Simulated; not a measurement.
# Cs2Cr2C6, PBE: a self-consistent calculation at fixed positions

Program: an electronic-structure code (development build), plane waves with its own PAW datasets. The cell is a known structure type with other elements put in, then strained and with its atoms displaced. It was generated, and needn't be a real material.

## Input

Lengths are in Å, energies in eV and positions fractional. Keys for the starting density, mixing and convergence are left out.

```yaml
crystal:
  lattice:
    - [3.196863, 5.399693, -0.034034]
    - [-3.079575, 5.331977, -0.026483]
    - [-0.006477, -0.02997, 5.321395]
  atoms:
    - { symbol: Cs, position: [0.333446, 0.328734, 0.745501] }
    - { symbol: Cs, position: [0.662254, 0.683957, 0.263264] }
    - { symbol: Cr, position: [0.000809, 0.995752, 0.017566] }
    - { symbol: Cr, position: [0.009826, 0.995083, 0.514917] }
    - { symbol: C, position: [0.144441, 0.672368, 0.303474] }
    - { symbol: C, position: [0.321834, 0.840258, 0.781703] }
    - { symbol: C, position: [0.153018, 0.171522, 0.273273] }
    - { symbol: C, position: [0.821125, 0.339052, 0.778532] }
    - { symbol: C, position: [0.656811, 0.185465, 0.270218] }
    - { symbol: C, position: [0.831058, 0.837228, 0.779673] }
kpoints:
  mp_grid: { grid: [4, 4, 4], shift: [0.5, 0.0, 0.5] }
magnetization:
  spin_polarized: false
scf:
  occupations: { method: fermi_dirac }
  lower_state_search: "off"
hamiltonian:
  pseudopotentials: { kind: paw }
  xc: pbe
basis:
  ecutwfc: 420
```

## Result

- Free energy: -19579.7944 eV per cell, -1957.9794 eV per atom (its zero depends on the PAW datasets)
- Energy extrapolated to zero smearing: -19579.6946 eV per cell
- Valence electrons: 70
- k-points at the start of the run: 32
- Spin: not polarised

Electrons near each atom are the smooth valence density's integral over a sphere (radii in Å: Cs 1.40, Cr 1.40, C 1.06). The spheres may overlap, only waves up to 11 Å⁻¹ are summed, and the values aren't ionic charges.

| Atom | Electrons |
|---|---|
| Cs 1 | 6.73 |
| Cs 2 | 6.73 |
| Cr 3 | 13.52 |
| Cr 4 | 13.58 |
| C 5 | 3.25 |
| C 6 | 3.24 |
| C 7 | 3.23 |
| C 8 | 3.15 |
| C 9 | 3.14 |
| C 10 | 3.20 |

Long-wave Fourier components of the smooth valence density, as its integral over the cell times exp(-iG·r), in electrons:

| h k l | d, Å | Re | Im |
|---|---|---|---|
| 1 0 0 | 5.469 | 21.6 | -0.60 |
| 0 1 0 | 5.366 | 21.8 | 0.72 |
| 1 1 0 | 5.365 | 20.9 | 0.17 |
| 0 0 1 | 5.321 | -0.84 | -0.11 |
| 1 0 -1 | 3.829 | -3.28 | 2.04 |
| 1 1 -1 | 3.799 | 2.91 | -0.69 |
| 1 0 1 | 3.799 | 2.96 | 1.09 |
| 0 1 -1 | 3.785 | -2.26 | 0.25 |
| 0 1 1 | 3.772 | 3.40 | -0.12 |
| 1 1 1 | 3.757 | -2.50 | -0.22 |
| 1 -1 0 | 3.138 | 21.2 | -1.84 |
| 2 1 0 | 3.137 | 21.0 | -0.53 |
| 1 2 0 | 3.079 | 20.7 | -0.53 |
| 2 0 0 | 2.734 | 9.57 | -2.09 |

This state isn't known to be the ground state.
